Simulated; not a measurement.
# InFePr2, r2SCAN0: a self-consistent calculation at fixed positions

Program: an electronic-structure code (development build), plane waves with its own PAW datasets. The cell is a known structure type with other elements put in, at an estimated volume. It was generated, and needn't be a real material.

## Input

Lengths are in Å, energies in eV and positions fractional. Keys for the starting density, mixing and convergence are left out.

```yaml
crystal:
  lattice:
    - [3.615923, 0.0, 0.0]
    - [0.0, 3.615923, 0.0]
    - [0.0, 0.0, 7.721036]
  atoms:
    - { symbol: In, position: [0.0, 0.0, 0.5] }
    - { symbol: Fe, position: [0.0, 0.0, 0.0], spin: 4.0 }
    - { symbol: Pr, position: [0.5, 0.5, 0.215], spin: -2.0 }
    - { symbol: Pr, position: [0.5, 0.5, 0.785], spin: 2.0 }
kpoints:
  mp_grid: { grid: [3, 3, 1], shift: [0, 0, 0] }
magnetization:
  spin_polarized: true
scf:
  occupations: { method: fermi_dirac }
hamiltonian:
  pseudopotentials: { kind: paw }
  xc: r2scan0
basis:
  ecutwfc: 500
```

## Result

The hybrid ran on the mesh above. Its free energy and density were then corrected to a 5×5×3 mesh, by adding the change that an r2SCAN run showed between the two meshes.

- Free energy: -23991.1907 eV per cell, -5997.7977 eV per atom (its zero depends on the PAW datasets)
- Valence electrons: 55
- Spin: collinear
- Total spin moment of the cell: about 1.8 μB

Electrons near each atom are the smooth valence density's integral over a sphere (radii in Å: In 1.40, Fe 1.40, Pr 1.40). The spheres may overlap, only waves up to 11 Å⁻¹ are summed, and the values aren't ionic charges. The spin moments are the program's own, from other spheres that don't overlap.

| Atom | Electrons | Spin moment, μB |
|---|---|---|
| In 1 | 11.50 | -0.01 |
| Fe 2 | 15.40 | 2.87 |
| Pr 3 | 10.44 | -2.26 |
| Pr 4 | 10.43 | 1.96 |

Long-wave Fourier components of the smooth valence density, as its integral over the cell times exp(-iG·r), in electrons:

| h k l | d, Å | Re | Im |
|---|---|---|---|
| 0 0 1 | 7.721 | 8.20 | 0.00 |
| 0 0 2 | 3.861 | 8.64 | -0.02 |
| 0 1 0 | 3.616 | 7.41 | 0.00 |
| 1 0 0 | 3.616 | 7.44 | 0.00 |
| 0 1 1 | 3.275 | 1.10 | 0.00 |
| 0 1 -1 | 3.275 | 1.10 | 0.00 |
| 1 0 1 | 3.275 | 1.11 | 0.01 |
| 1 0 -1 | 3.275 | 1.11 | -0.01 |
| 0 1 2 | 2.639 | 25.4 | 0.00 |
| 0 1 -2 | 2.639 | 25.4 | 0.00 |
| 1 0 2 | 2.639 | 25.3 | 0.02 |
| 1 0 -2 | 2.639 | 25.3 | -0.02 |
| 0 0 3 | 2.574 | -1.31 | -0.02 |
| 1 1 0 | 2.557 | 25.2 | 0.00 |

A later search on this cell and these settings reached a state 60 meV per atom lower, so the state above isn't the ground state. A hybrid can settle in a wrong state on a partly filled d or f shell, so these values are doubtful.
